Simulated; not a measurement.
# Cu2F4, r2SCAN +U with spin-orbit coupling: a self-consistent calculation at fixed positions

Program: an electronic-structure code (development build), plane waves with its own PAW datasets. The cell is a known structure type with other elements put in, at an estimated volume. It was generated, and needn't be a real material.

## Input

Lengths are in Å, energies in eV and positions fractional. Keys for the starting density, mixing and convergence are left out.

```yaml
crystal:
  lattice:
    - [4.71567107, 0.0, 0.0]
    - [0.0, 4.71567107, 0.0]
    - [0.0, 0.0, 3.09985428]
  atoms:
    - { symbol: Cu, position: [0.0, 0.0, 0.0] }
    - { symbol: Cu, position: [0.5, 0.5, 0.5] }
    - { symbol: F, position: [0.304, 0.304, 0.0] }
    - { symbol: F, position: [0.696, 0.696, 0.0] }
    - { symbol: F, position: [0.804, 0.196, 0.5] }
    - { symbol: F, position: [0.196, 0.804, 0.5] }
kpoints:
  mp_grid: { grid: [4, 4, 6], shift: [0.5, 0.5, 0.5] }
magnetization:
  noncollinear: true
  spin_orbit: true
scf:
  occupations: { method: fermi_dirac, width: 0.0161 }
hamiltonian:
  pseudopotentials: { kind: paw_fr }
  xc: r2scan
  hubbard:
    projectors: all-electron-ortho-atomic
    sites: [{ species: Cu, l: d, u: 4.48, j: 0.87 }]
basis:
  ecutwfc: 500
```

## Result

- Free energy: -16494.2864 eV per cell, -2749.0477 eV per atom (its zero depends on the PAW datasets)
- Energy extrapolated to zero smearing: -16494.2841 eV per cell
- Valence electrons: 66
- k-points at the start of the run: 9
- Spin: spinor wavefunctions, with every site's spin moment under 0.01 μB

Electrons near each atom are the smooth valence density's integral over a sphere (radii in Å: Cu 1.40, F 0.96). The spheres may overlap, only waves up to 11 Å⁻¹ are summed, and the values aren't ionic charges.

| Atom | Electrons |
|---|---|
| Cu 1 | 18.71 |
| Cu 2 | 18.71 |
| F 3 | 6.72 |
| F 4 | 6.72 |
| F 5 | 6.72 |
| F 6 | 6.72 |

Eigenvalues of the Hubbard occupation matrices (spin and orbital together):

- Cu 1 3d: 0.71 0.71 0.96 0.96 0.99 0.99 1.00 1.00 1.00 1.00
- Cu 2 3d: 0.71 0.71 0.96 0.96 0.99 0.99 1.00 1.00 1.00 1.00

Long-wave Fourier components of the smooth valence density, as its integral over the cell times exp(-iG·r), in electrons:

| h k l | d, Å | Re | Im |
|---|---|---|---|
| 1 1 0 | 3.334 | 32.5 | 0.00 |
| 1 -1 0 | 3.334 | 32.5 | 0.00 |
| 0 1 1 | 2.590 | 20.3 | 0.00 |
| 0 1 -1 | 2.590 | 20.3 | 0.00 |
| 1 0 1 | 2.590 | 20.3 | 0.00 |
| 1 0 -1 | 2.590 | 20.3 | 0.00 |
| 0 2 0 | 2.358 | 11.1 | 0.00 |
| 2 0 0 | 2.358 | 11.1 | 0.00 |
| 1 1 1 | 2.270 | -16.0 | 0.00 |
| 1 1 -1 | 2.270 | -16.0 | 0.00 |
| 1 -1 1 | 2.270 | 16.0 | 0.00 |
| 1 -1 -1 | 2.270 | 16.0 | 0.00 |
| 1 2 0 | 2.109 | 10.0 | 0.00 |
| 1 -2 0 | 2.109 | -10.0 | 0.00 |

A later search on this cell and these settings reached a state 292 meV per atom lower, so the state above isn't the ground state.
